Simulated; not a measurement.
# LiHg, PBE: a self-consistent calculation at fixed positions

Program: an electronic-structure code (development build), plane waves with its own PAW datasets. The cell matches entry 1523147 of the Crystallography Open Database, at 0.973 times its volume per atom.

## Input

Lengths are in Å, energies in eV and positions fractional. Keys for the starting density, mixing and convergence are left out.

```yaml
crystal:
  lattice:
    - [3.263785, 0.0, 0.0]
    - [0.0, 3.263785, 0.0]
    - [0.0, 0.0, 3.263785]
  atoms:
    - { symbol: Li, position: [0.5, 0.5, 0.5] }
    - { symbol: Hg, position: [0.0, 0.0, 0.0] }
kpoints:
  mp_grid: { grid: [6, 6, 6], shift: [0.5, 0.5, 0.5] }
magnetization:
  spin_polarized: false
scf:
  occupations: { method: gaussian, width: 0.0189 }
  lower_state_search: "off"
hamiltonian:
  pseudopotentials: { kind: paw }
  xc: pbe
basis:
  ecutwfc: 420
```

## Result

- Free energy: -14018.9019 eV per cell, -7009.4509 eV per atom (its zero depends on the PAW datasets)
- Energy extrapolated to zero smearing: -14018.9013 eV per cell
- Valence electrons: 23
- k-points at the start of the run: 10
- Spin: not polarised

Electrons near each atom are the smooth valence density's integral over a sphere (radii in Å: Li 1.40, Hg 1.40). The spheres may overlap, only waves up to 11 Å⁻¹ are summed, and the values aren't ionic charges.

| Atom | Electrons |
|---|---|
| Li 1 | 2.80 |
| Hg 2 | 18.60 |

Long-wave Fourier components of the smooth valence density, as its integral over the cell times exp(-iG·r), in electrons:

| h k l | d, Å | Re | Im |
|---|---|---|---|
| 0 0 1 | 3.264 | 11.4 | 0.00 |
| 0 1 0 | 3.264 | 11.4 | 0.00 |
| 1 0 0 | 3.264 | 11.4 | 0.00 |
| 0 1 1 | 2.308 | 11.1 | 0.00 |
| 0 1 -1 | 2.308 | 11.1 | 0.00 |
| 1 0 1 | 2.308 | 11.1 | 0.00 |
| 1 0 -1 | 2.308 | 11.1 | 0.00 |
| 1 1 0 | 2.308 | 11.1 | 0.00 |
| 1 -1 0 | 2.308 | 11.1 | 0.00 |
| 1 1 1 | 1.884 | 5.56 | 0.00 |
| 1 1 -1 | 1.884 | 5.56 | 0.00 |
| 1 -1 1 | 1.884 | 5.56 | 0.00 |
| 1 -1 -1 | 1.884 | 5.56 | 0.00 |
| 0 0 2 | 1.632 | 6.60 | 0.00 |

This state isn't known to be the ground state.
